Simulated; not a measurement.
# Cd2Cr2O8, PBE: a self-consistent calculation at fixed positions

Program: an electronic-structure code (development build), plane waves with its own PAW datasets. The cell is strained, with displaced atoms. It was generated, and needn't be a real material.

## Input

Lengths are in Å, energies in eV and positions fractional. Keys for the starting density, mixing and convergence are left out.

```yaml
crystal:
  lattice:
    - [2.737246, 4.35199, -0.071099]
    - [2.806251, -4.396908, -0.044058]
    - [0.140468, 0.021471, -6.746369]
  atoms:
    - { symbol: Cd, position: [0.999386, 0.993996, 0.0086] }
    - { symbol: Cd, position: [0.012708, 0.007911, 0.495313] }
    - { symbol: Cr, position: [0.352717, 0.631879, 0.755407] }
    - { symbol: Cr, position: [0.63562, 0.349498, 0.256645] }
    - { symbol: O, position: [0.23775, 0.758516, 0.965148] }
    - { symbol: O, position: [0.766396, 0.240903, 0.475089] }
    - { symbol: O, position: [0.760325, 0.239733, 0.024777] }
    - { symbol: O, position: [0.25217, 0.746875, 0.536222] }
    - { symbol: O, position: [0.25841, 0.300917, 0.751889] }
    - { symbol: O, position: [0.746706, 0.725332, 0.235053] }
    - { symbol: O, position: [0.286506, 0.240758, 0.235939] }
    - { symbol: O, position: [0.724884, 0.755288, 0.744919] }
kpoints:
  mp_grid: { grid: [4, 4, 3], shift: [0.5, 0.5, 0.0] }
magnetization:
  spin_polarized: false
scf:
  occupations: { method: fermi_dirac }
  lower_state_search: "off"
hamiltonian:
  pseudopotentials: { kind: paw }
  xc: pbe
basis:
  ecutwfc: 420
```

## Result

- Free energy: -27800.1627 eV per cell, -2316.6802 eV per atom (its zero depends on the PAW datasets)
- Energy extrapolated to zero smearing: -27800.1616 eV per cell
- Valence electrons: 116
- k-points at the start of the run: 24
- Spin: not polarised

Electrons near each atom are the smooth valence density's integral over a sphere (radii in Å: Cd 1.40, Cr 1.40, O 0.95). The spheres may overlap, only waves up to 11 Å⁻¹ are summed, and the values aren't ionic charges.

| Atom | Electrons |
|---|---|
| Cd 1 | 18.98 |
| Cd 2 | 18.81 |
| Cr 3 | 15.97 |
| Cr 4 | 15.11 |
| O 5 | 5.60 |
| O 6 | 5.55 |
| O 7 | 5.51 |
| O 8 | 5.57 |
| O 9 | 5.78 |
| O 10 | 5.63 |
| O 11 | 5.73 |
| O 12 | 5.64 |

Long-wave Fourier components of the smooth valence density, as the integral over the cell of the density times exp(-iG·r), in electrons:

| h k l | d, Å | Re | Im |
|---|---|---|---|
| 0 0 1 | 6.742 | 0.84 | -0.68 |
| 0 1 0 | 4.715 | 17.6 | -0.69 |
| 1 0 0 | 4.646 | 17.4 | -1.65 |
| 1 -1 0 | 4.374 | 27.2 | 0.28 |
| 0 1 1 | 3.923 | -20.1 | -1.46 |
| 1 0 1 | 3.897 | 20.5 | -0.07 |
| 0 1 -1 | 3.807 | 20.5 | 4.95 |
| 1 0 -1 | 3.759 | -19.6 | 1.09 |
| 1 -1 1 | 3.681 | -23.2 | -1.92 |
| 1 -1 -1 | 3.658 | 24.7 | 1.00 |
| 0 0 2 | 3.371 | 7.86 | -1.23 |
| 0 1 2 | 2.784 | 39.3 | -1.34 |
| 1 0 2 | 2.780 | 39.6 | -1.24 |
| 1 1 0 | 2.770 | 42.9 | 1.46 |

This state isn't known to be the ground state. Spin polarisation was switched off, and a magnetic state may lie much lower.
